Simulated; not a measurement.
# PrO2, PBE +U with spin-orbit coupling: a self-consistent calculation at fixed positions

Program: an electronic-structure code (development build), plane waves with its own PAW datasets. The cell is a known structure type with other elements put in, at an estimated volume, with no exact symmetry. It was generated, and needn't be a real material.

## Input

Lengths are in Å, energies in eV and positions fractional. Keys for the starting density, mixing and convergence are left out.

```yaml
crystal:
  lattice:
    - [0.0, 2.69272561, 2.69272561]
    - [2.69272561, 0.0, 2.69272561]
    - [2.69272561, 2.69272561, 0.0]
  atoms:
    - { symbol: Pr, position: [0.002691945, 0.004411727, 0.978537077] }
    - { symbol: O, position: [0.261013979, 0.234722308, 0.238906725] }
    - { symbol: O, position: [0.732197053, 0.749135184, 0.759834627] }
kpoints:
  mp_grid: { grid: [6, 6, 6], shift: [0.0, 0.0, 0.0] }
magnetization:
  noncollinear: true
  spin_orbit: true
scf:
  occupations: { method: fermi_dirac, width: 0.0559 }
hamiltonian:
  pseudopotentials: { kind: paw_fr }
  xc: pbe
  hubbard:
    projectors: all-electron-ortho-atomic
    sites: [{ species: Pr, l: f, u_eff: 3.01 }]
basis:
  ecutwfc: 420
```

## Result

- Free energy: -8078.5190 eV per cell, -2692.8397 eV per atom (its zero depends on the PAW datasets)
- Energy extrapolated to zero smearing: -8078.5013 eV per cell
- Valence electrons: 25
- k-points at the start of the run: 112
- Spin: spinor wavefunctions, with every site's spin moment under 0.01 μB

Electrons near each atom are the smooth valence density's integral over a sphere (radii in Å: Pr 1.40, O 0.95). The spheres may overlap, only waves up to 11 Å⁻¹ are summed, and the values aren't ionic charges.

| Atom | Electrons |
|---|---|
| Pr 1 | 10.53 |
| O 2 | 5.70 |
| O 3 | 5.70 |

Eigenvalues of the Hubbard occupation matrices (spin and orbital together):

- Pr 1 4f: 0.03 0.03 0.03 0.03 0.03 0.03 0.04 0.04 0.06 0.06 0.14 0.14 0.62 0.62

Long-wave Fourier components of the smooth valence density, as its integral over the cell times exp(-iG·r), in electrons:

| h k l | d, Å | Re | Im |
|---|---|---|---|
| 0 0 1 | 3.109 | 6.39 | 0.78 |
| 0 1 0 | 3.109 | 6.25 | -0.14 |
| 1 0 0 | 3.109 | 5.00 | -0.12 |
| 1 1 1 | 3.109 | 5.63 | 0.51 |
| 0 1 1 | 2.693 | -3.72 | 0.04 |
| 1 0 1 | 2.693 | -3.78 | 0.34 |
| 1 1 0 | 2.693 | -3.72 | -0.82 |
| 0 1 -1 | 1.904 | 7.54 | -0.05 |
| 1 0 -1 | 1.904 | 7.49 | -0.19 |
| 1 1 2 | 1.904 | 7.49 | 0.88 |
| 1 2 1 | 1.904 | 7.52 | 0.83 |
| 1 -1 0 | 1.904 | 7.53 | -0.14 |
| 2 1 1 | 1.904 | 7.54 | 0.69 |
| 0 1 2 | 1.624 | 0.09 | 0.16 |

This state isn't known to be the ground state. An open f shell has many self-consistent states, and a run often ends in a higher one.
